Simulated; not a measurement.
# BNi, HSE06: a self-consistent calculation at fixed positions

Program: an electronic-structure code (development build), plane waves with its own PAW datasets. The cell is a known structure type with other elements put in, at an estimated volume. It was generated, and needn't be a real material.

## Input

Lengths are in Å, energies in eV and positions fractional. Keys for the starting density, mixing and convergence are left out.

```yaml
crystal:
  lattice:
    - [0.0, 2.106975, 2.106975]
    - [2.106975, 0.0, 2.106975]
    - [2.106975, 2.106975, 0.0]
  atoms:
    - { symbol: B, position: [0.5, 0.5, 0.5] }
    - { symbol: Ni, position: [0.0, 0.0, 0.0] }
kpoints:
  mp_grid: { grid: [5, 5, 5], shift: [0, 0, 0] }
magnetization:
  spin_polarized: false
scf:
  occupations: { method: fermi_dirac }
hamiltonian:
  pseudopotentials: { kind: paw }
  xc: hse06
basis:
  ecutwfc: 420
```

## Result

The hybrid ran on the mesh above. Its free energy and density were then corrected to a 7×7×7 mesh, by adding the change that a PBE run showed between the two meshes.

- Free energy: -5992.9925 eV per cell, -2996.4962 eV per atom (its zero depends on the PAW datasets)
- Valence electrons: 21
- k-points at the start of the run: 10
- Spin: not polarised

Electrons near each atom are the smooth valence density's integral over a sphere (radii in Å: B 1.15, Ni 1.38). The spheres may overlap, only waves up to 11 Å⁻¹ are summed, and the values aren't ionic charges.

| Atom | Electrons |
|---|---|
| B 1 | 2.80 |
| Ni 2 | 18.15 |

Long-wave Fourier components of the smooth valence density, as the integral over the cell of the density times exp(-iG·r), in electrons:

| h k l | d, Å | Re | Im |
|---|---|---|---|
| 0 0 1 | 2.433 | 11.3 | 0.00 |
| 0 1 0 | 2.433 | 11.3 | 0.00 |
| 1 0 0 | 2.433 | 11.3 | 0.00 |
| 1 1 1 | 2.433 | 11.3 | 0.00 |
| 0 1 1 | 2.107 | 11.4 | 0.00 |
| 1 0 1 | 2.107 | 11.4 | 0.00 |
| 1 1 0 | 2.107 | 11.4 | 0.00 |
| 0 1 -1 | 1.490 | 7.82 | 0.00 |
| 1 0 -1 | 1.490 | 7.82 | 0.00 |
| 1 1 2 | 1.490 | 7.82 | 0.00 |
| 1 2 1 | 1.490 | 7.82 | 0.00 |
| 1 -1 0 | 1.490 | 7.82 | 0.00 |
| 2 1 1 | 1.490 | 7.82 | 0.00 |
| 0 1 2 | 1.271 | 6.24 | 0.00 |

This state isn't known to be the ground state. Spin polarisation was switched off, and a magnetic state may lie much lower.
